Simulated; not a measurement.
# CoIrLi2Ga4, PBEsol: a self-consistent calculation at fixed positions

Program: an electronic-structure code (development build), plane waves with its own PAW datasets. The cell is a crystal's, with a point defect. It was generated, and needn't be a real material.

## Input

Lengths are in Å, energies in eV and positions fractional. Keys for the starting density, mixing and convergence are left out.

```yaml
crystal:
  lattice:
    - [-3.058244, 0.008862, 3.057159]
    - [3.087776, -0.032442, 3.086691]
    - [-0.041304, 6.116056, -0.02358]
  atoms:
    - { symbol: Co, position: [0.013498, 0.983404, 0.984385] }
    - { symbol: Ir, position: [0.479097, 0.419973, 0.480845] }
    - { symbol: Li, position: [0.964908, 0.051491, 0.497803] }
    - { symbol: Li, position: [0.519629, 0.542143, 0.012847] }
    - { symbol: Ga, position: [0.01669, 0.477193, 0.254919] }
    - { symbol: Ga, position: [0.503348, 0.03756, 0.815587] }
    - { symbol: Ga, position: [0.064415, 0.494489, 0.77664] }
    - { symbol: Ga, position: [0.474256, 0.011514, 0.242521] }
kpoints:
  mp_grid: { grid: [4, 4, 3], shift: [0.5, 0.5, 0.5] }
magnetization:
  spin_polarized: false
scf:
  occupations: { method: fermi_dirac }
  lower_state_search: "off"
hamiltonian:
  pseudopotentials: { kind: paw }
  xc: pbesol
basis:
  ecutwfc: 420
```

## Result

- Free energy: -32272.7229 eV per cell, -4034.0904 eV per atom (its zero depends on the PAW datasets)
- Energy extrapolated to zero smearing: -32272.6719 eV per cell
- Valence electrons: 92
- k-points at the start of the run: 24
- Spin: not polarised

Electrons near each atom are the smooth valence density's integral over a sphere (radii in Å: Co 1.39, Ir 1.40, Li 1.40, Ga 1.40). The spheres may overlap, only waves up to 11 Å⁻¹ are summed, and the values aren't ionic charges.

| Atom | Electrons |
|---|---|
| Co 1 | 16.77 |
| Ir 2 | 16.14 |
| Li 3 | 3.06 |
| Li 4 | 3.19 |
| Ga 5 | 12.16 |
| Ga 6 | 12.22 |
| Ga 7 | 12.13 |
| Ga 8 | 12.35 |

Long-wave Fourier components of the smooth valence density, as its integral over the cell times exp(-iG·r), in electrons:

| h k l | d, Å | Re | Im |
|---|---|---|---|
| 0 0 1 | 6.115 | 7.72 | -1.61 |
| 0 1 0 | 4.366 | 2.88 | -10.1 |
| 1 0 0 | 4.324 | 0.81 | -9.01 |
| 0 1 -1 | 3.579 | 23.1 | 5.57 |
| 1 0 1 | 3.538 | 18.6 | 2.28 |
| 0 1 1 | 3.528 | 22.0 | 8.95 |
| 1 0 -1 | 3.524 | 16.6 | -3.15 |
| 1 -1 0 | 3.073 | -9.56 | -2.79 |
| 1 1 0 | 3.072 | -11.2 | 9.91 |
| 0 0 2 | 3.058 | -6.96 | 14.2 |
| 1 -1 1 | 2.760 | -3.22 | 1.36 |
| 1 1 -1 | 2.753 | 5.42 | -6.10 |
| 1 1 1 | 2.737 | -5.80 | -2.53 |
| 1 -1 -1 | 2.731 | 0.77 | -1.26 |

This state isn't known to be the ground state.
